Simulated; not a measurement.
# Zr2B2O7, r2SCAN: a self-consistent calculation at fixed positions

Program: an electronic-structure code (development build), plane waves with its own PAW datasets. The cell is a known structure type with other elements put in, at an estimated volume. It was generated, and needn't be a real material.

## Input

Lengths are in Å, energies in eV and positions fractional. Keys for the starting density, mixing and convergence are left out.

```yaml
crystal:
  lattice:
    - [3.091271, 4.033188, 0.0]
    - [3.091271, -4.033188, 0.0]
    - [0.862929, 0.0, -4.158159]
  atoms:
    - { symbol: Zr, position: [0.30629, 0.69371, 0.0] }
    - { symbol: Zr, position: [0.69371, 0.30629, 0.0] }
    - { symbol: B, position: [0.21793, 0.21793, 0.58666] }
    - { symbol: B, position: [0.78207, 0.78207, 0.41334] }
    - { symbol: O, position: [0.0, 0.0, 0.5] }
    - { symbol: O, position: [0.3796, 0.3796, 0.2845] }
    - { symbol: O, position: [0.6204, 0.6204, 0.7155] }
    - { symbol: O, position: [0.38517, 0.08623, 0.7777] }
    - { symbol: O, position: [0.91377, 0.61483, 0.2223] }
    - { symbol: O, position: [0.61483, 0.91377, 0.2223] }
    - { symbol: O, position: [0.08623, 0.38517, 0.7777] }
kpoints:
  mp_grid: { grid: [4, 4, 4], shift: [0.0, 0.0, 0.0] }
magnetization:
  spin_polarized: false
scf:
  occupations: { method: fermi_dirac }
  lower_state_search: "off"
hamiltonian:
  pseudopotentials: { kind: paw }
  xc: r2scan
basis:
  ecutwfc: 500
```

## Result

- Free energy: -12698.2199 eV per cell, -1154.3836 eV per atom (its zero depends on the PAW datasets)
- Energy extrapolated to zero smearing: -12698.2199 eV per cell
- Valence electrons: 72
- k-points at the start of the run: 24
- Spin: not polarised

Electrons near each atom are the smooth valence density's integral over a sphere (radii in Å: Zr 1.40, B 1.15, O 0.95). The spheres may overlap, only waves up to 11 Å⁻¹ are summed, and the values aren't ionic charges.

| Atom | Electrons |
|---|---|
| Zr 1 | 10.69 |
| Zr 2 | 10.69 |
| B 3 | 5.06 |
| B 4 | 5.06 |
| O 5 | 6.00 |
| O 6 | 6.02 |
| O 7 | 6.02 |
| O 8 | 5.99 |
| O 9 | 5.99 |
| O 10 | 5.99 |
| O 11 | 5.99 |

Long-wave Fourier components of the smooth valence density, as its integral over the cell times exp(-iG·r), in electrons:

| h k l | d, Å | Re | Im |
|---|---|---|---|
| 0 1 0 | 4.842 | -6.45 | 0.00 |
| 1 0 0 | 4.842 | -6.45 | 0.00 |
| 0 0 1 | 4.158 | 8.85 | 0.00 |
| 1 -1 0 | 4.033 | 1.16 | 0.00 |
| 0 1 1 | 3.443 | -2.24 | 0.00 |
| 1 0 1 | 3.443 | -2.24 | 0.00 |
| 1 1 0 | 3.027 | -3.26 | 0.00 |
| 0 1 -1 | 2.928 | -12.7 | 0.00 |
| 1 0 -1 | 2.928 | -12.7 | 0.00 |
| 1 -1 1 | 2.895 | -17.6 | 0.00 |
| 1 -1 -1 | 2.895 | -17.6 | 0.00 |
| 1 1 1 | 2.725 | 16.3 | 0.00 |
| 1 -2 0 | 2.457 | 5.15 | 0.00 |
| 2 -1 0 | 2.457 | 5.15 | 0.00 |

This state isn't known to be the ground state.
